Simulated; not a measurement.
# C3H4, B3LYP: a self-consistent calculation at fixed positions

Program: an electronic-structure code (development build), plane waves with its own PAW datasets. The system is an isolated atom, molecule or cluster in a periodic box.

## Input

Lengths are in Å, energies in eV and positions fractional. Keys for the starting density, mixing and convergence are left out.

```yaml
crystal:
  lattice:
    - [12.478815, 0.0, 0.0]
    - [0.0, 14.698504, 0.0]
    - [0.0, 0.0, 12.106745]
  atoms:
    - { symbol: C, position: [0.543502239, 0.584367388, 0.488630461] }
    - { symbol: C, position: [0.516401766, 0.500670946, 0.494003011] }
    - { symbol: C, position: [0.470833455, 0.40149008, 0.504101292] }
    - { symbol: H, position: [0.578710344, 0.642331258, 0.478926839] }
    - { symbol: H, position: [0.423843574, 0.393475746, 0.434236905] }
    - { symbol: H, position: [0.421289656, 0.400892304, 0.565763095] }
    - { symbol: H, position: [0.537713548, 0.357668742, 0.513579816] }
kpoints:
  mp_grid: { grid: [1, 1, 1], shift: [0, 0, 0] }
magnetization:
  spin_polarized: false
scf:
  occupations: { method: fermi_dirac }
hamiltonian:
  pseudopotentials: { kind: paw }
  xc: b3lyp
basis:
  ecutwfc: 420
```

## Result

- Free energy: -818.4356 eV per cell, -116.9194 eV per atom (its zero depends on the PAW datasets)
- Valence electrons: 16
- k-points at the start of the run: 1
- Spin: not polarised

Electrons near each atom are the smooth valence density's integral over a sphere (radii in Å: C 1.06, H 0.66). The spheres may overlap, only waves up to 11 Å⁻¹ are summed, and the values aren't ionic charges.

| Atom | Electrons |
|---|---|
| C 1 | 4.43 |
| C 2 | 4.25 |
| C 3 | 4.76 |
| H 4 | 1.01 |
| H 5 | 0.95 |
| H 6 | 1.05 |
| H 7 | 0.91 |

Long-wave Fourier components of the smooth valence density, as its integral over the cell times exp(-iG·r), in electrons:

| h k l | d, Å | Re | Im |
|---|---|---|---|
| 0 1 0 | 14.698 | -13.3 | -1.36 |
| 1 0 0 | 12.479 | -14.9 | 0.54 |
| 0 0 1 | 12.107 | -15.3 | -0.37 |
| 1 1 0 | 9.513 | 10.9 | 0.83 |
| 1 -1 0 | 9.513 | 14.0 | -1.78 |
| 0 1 1 | 9.345 | 13.0 | 1.58 |
| 0 1 -1 | 9.345 | 12.4 | 0.94 |
| 1 0 1 | 8.689 | 14.4 | -0.23 |
| 1 0 -1 | 8.689 | 14.1 | -0.91 |
| 1 1 1 | 7.480 | -10.8 | -0.94 |
| 1 1 -1 | 7.480 | -10.0 | -0.50 |
| 1 -1 1 | 7.480 | -13.2 | 1.34 |
| 1 -1 -1 | 7.480 | -13.6 | 2.08 |
| 0 2 0 | 7.349 | 6.91 | 1.82 |

This state isn't known to be the ground state.
